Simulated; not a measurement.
# Zr7O16, r2SCAN: a self-consistent calculation at fixed positions

Program: an electronic-structure code (development build), plane waves with its own PAW datasets. The cell is a crystal's, with a point defect. It was generated, and needn't be a real material.

## Input

Lengths are in Å, energies in eV and positions fractional. Keys for the starting density, mixing and convergence are left out.

```yaml
crystal:
  lattice:
    - [0.0, 5.12129935, 5.12129935]
    - [5.12129935, 0.0, 5.12129935]
    - [5.12129935, 5.12129935, 0.0]
  atoms:
    - { symbol: Zr, position: [0.0, 0.0, 0.5] }
    - { symbol: Zr, position: [0.0, 0.5, 0.0] }
    - { symbol: Zr, position: [0.0, 0.5, 0.5] }
    - { symbol: Zr, position: [0.5, 0.0, 0.0] }
    - { symbol: Zr, position: [0.5, 0.0, 0.5] }
    - { symbol: Zr, position: [0.5, 0.5, 0.0] }
    - { symbol: Zr, position: [0.5, 0.5, 0.5] }
    - { symbol: O, position: [0.125886792, 0.125886792, 0.125886792], spin: 0.5 }
    - { symbol: O, position: [0.125886792, 0.125886792, 0.622339624], spin: 0.5 }
    - { symbol: O, position: [0.125886792, 0.622339624, 0.125886792], spin: 0.5 }
    - { symbol: O, position: [0.125, 0.625, 0.625] }
    - { symbol: O, position: [0.622339624, 0.125886792, 0.125886792], spin: 0.5 }
    - { symbol: O, position: [0.625, 0.125, 0.625] }
    - { symbol: O, position: [0.625, 0.625, 0.125] }
    - { symbol: O, position: [0.625, 0.625, 0.625] }
    - { symbol: O, position: [0.375, 0.375, 0.375] }
    - { symbol: O, position: [0.375, 0.375, 0.875] }
    - { symbol: O, position: [0.375, 0.875, 0.375] }
    - { symbol: O, position: [0.377660376, 0.874113208, 0.874113208], spin: 0.5 }
    - { symbol: O, position: [0.875, 0.375, 0.375] }
    - { symbol: O, position: [0.874113208, 0.377660376, 0.874113208], spin: 0.5 }
    - { symbol: O, position: [0.874113208, 0.874113208, 0.377660376], spin: 0.5 }
    - { symbol: O, position: [0.874113208, 0.874113208, 0.874113208], spin: 0.5 }
kpoints:
  mp_grid: { grid: [3, 3, 3], shift: [0.0, 0.0, 0.0] }
magnetization:
  spin_polarized: true
scf:
  occupations: { method: fermi_dirac, width: 0.0808 }
hamiltonian:
  pseudopotentials: { kind: paw }
  xc: r2scan
basis:
  ecutwfc: 500
```

## Result

- Free energy: -38491.5975 eV per cell, -1673.5477 eV per atom (its zero depends on the PAW datasets)
- Energy extrapolated to zero smearing: -38491.5280 eV per cell
- Valence electrons: 180
- k-points at the start of the run: 4
- Spin: collinear
- Total spin moment of the cell: about 4.0 μB

Electrons near each atom are the smooth valence density's integral over a sphere (radii in Å: Zr 1.40, O 0.95). The spheres may overlap, only waves up to 11 Å⁻¹ are summed, and the values aren't ionic charges. The spin moments are the program's own, from other spheres that don't overlap.

| Atom | Electrons | Spin moment, μB |
|---|---|---|
| Zr 1 | 10.05 | -0.02 |
| Zr 2 | 10.05 | -0.02 |
| Zr 3 | 10.05 | -0.02 |
| Zr 4 | 10.05 | -0.02 |
| Zr 5 | 10.05 | -0.02 |
| Zr 6 | 10.05 | -0.02 |
| Zr 7 | 10.04 | 0.01 |
| O 8 | 5.63 | 0.45 |
| O 9 | 5.63 | 0.45 |
| O 10 | 5.63 | 0.45 |
| O 11 | 5.81 | 0.07 |
| O 12 | 5.63 | 0.45 |
| O 13 | 5.81 | 0.07 |
| O 14 | 5.81 | 0.07 |
| O 15 | 5.81 | 0.07 |
| O 16 | 5.81 | 0.07 |
| O 17 | 5.81 | 0.07 |
| O 18 | 5.81 | 0.07 |
| O 19 | 5.63 | 0.45 |
| O 20 | 5.81 | 0.07 |
| O 21 | 5.63 | 0.45 |
| O 22 | 5.63 | 0.45 |
| O 23 | 5.63 | 0.45 |

Long-wave Fourier components of the smooth valence density, as its integral over the cell times exp(-iG·r), in electrons:

| h k l | d, Å | Re | Im |
|---|---|---|---|
| 0 0 1 | 5.914 | -9.67 | 0.00 |
| 0 1 0 | 5.914 | -9.67 | 0.00 |
| 1 0 0 | 5.914 | -9.67 | 0.00 |
| 1 1 1 | 5.914 | -9.67 | 0.00 |
| 0 1 1 | 5.121 | -9.22 | 0.00 |
| 1 0 1 | 5.121 | -9.22 | 0.00 |
| 1 1 0 | 5.121 | -9.22 | 0.00 |
| 0 1 -1 | 3.621 | -6.96 | 0.00 |
| 1 0 -1 | 3.621 | -6.96 | 0.00 |
| 1 1 2 | 3.621 | -6.96 | 0.00 |
| 1 2 1 | 3.621 | -6.96 | 0.00 |
| 1 -1 0 | 3.621 | -6.96 | 0.00 |
| 2 1 1 | 3.621 | -6.96 | 0.00 |
| 0 1 2 | 3.088 | -5.86 | 0.00 |

This state isn't known to be the ground state.
